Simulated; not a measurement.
# Br6P2H2, r2SCAN: a self-consistent calculation at fixed positions

Program: an electronic-structure code (development build), plane waves with its own PAW datasets. The cell is a known structure type with other elements put in, at an estimated volume. It was generated, and needn't be a real material.

## Input

Lengths are in Å, energies in eV and positions fractional. Keys for the starting density, mixing and convergence are left out.

```yaml
crystal:
  lattice:
    - [3.300271, 5.716235, 0.0]
    - [-3.300271, 5.716235, 0.0]
    - [0.0, 0.0, 7.604889]
  atoms:
    - { symbol: Br, position: [0.69118, 0.94259, 0.0] }
    - { symbol: Br, position: [0.05741, 0.63377, 0.5] }
    - { symbol: Br, position: [0.36623, 0.69118, 0.0] }
    - { symbol: Br, position: [0.30882, 0.05741, 0.5] }
    - { symbol: Br, position: [0.94259, 0.36623, 0.0] }
    - { symbol: Br, position: [0.63377, 0.30882, 0.5] }
    - { symbol: P, position: [0.6667, 0.6666, 0.084] }
    - { symbol: P, position: [0.3334, 0.3333, 0.584] }
    - { symbol: H, position: [0.6667, 0.6666, 0.232] }
    - { symbol: H, position: [0.3334, 0.3333, 0.732] }
kpoints:
  mp_grid: { grid: [3, 3, 3], shift: [0.0, 0.0, 0.5] }
magnetization:
  spin_polarized: false
scf:
  occupations: { method: fermi_dirac }
  lower_state_search: "off"
hamiltonian:
  pseudopotentials: { kind: paw }
  xc: r2scan
basis:
  ecutwfc: 500
```

## Result

- Free energy: -18300.9849 eV per cell, -1830.0985 eV per atom (its zero depends on the PAW datasets)
- Energy extrapolated to zero smearing: -18300.8470 eV per cell
- Valence electrons: 54
- k-points at the start of the run: 14
- Spin: not polarised

Electrons near each atom are the smooth valence density's integral over a sphere (radii in Å: Br 1.40, P 1.39, H 0.66). The spheres may overlap, only waves up to 11 Å⁻¹ are summed, and the values aren't ionic charges.

| Atom | Electrons |
|---|---|
| Br 1 | 6.35 |
| Br 2 | 6.35 |
| Br 3 | 6.36 |
| Br 4 | 6.36 |
| Br 5 | 6.36 |
| Br 6 | 6.36 |
| P 7 | 6.29 |
| P 8 | 6.29 |
| H 9 | 1.03 |
| H 10 | 1.03 |

Long-wave Fourier components of the smooth valence density, as its integral over the cell times exp(-iG·r), in electrons:

| h k l | d, Å | Re | Im |
|---|---|---|---|
| 0 1 0 | 5.716 | -5.50 | 0.00 |
| 1 0 0 | 5.716 | -5.50 | 0.00 |
| 1 1 0 | 5.716 | -5.49 | 0.00 |
| 0 1 1 | 4.569 | 3.99 | 9.87 |
| 0 1 -1 | 4.569 | -3.99 | 9.87 |
| 1 0 1 | 4.569 | 3.99 | 9.87 |
| 1 0 -1 | 4.569 | -3.99 | 9.87 |
| 1 1 1 | 4.569 | -3.99 | -9.87 |
| 1 1 -1 | 4.569 | 3.99 | -9.87 |
| 0 0 2 | 3.802 | 24.9 | -4.85 |
| 1 -1 0 | 3.300 | -3.50 | 0.00 |
| 1 2 0 | 3.300 | -3.50 | 0.00 |
| 2 1 0 | 3.300 | -3.50 | 0.00 |
| 0 1 2 | 3.166 | -0.90 | 1.72 |

This state isn't known to be the ground state.
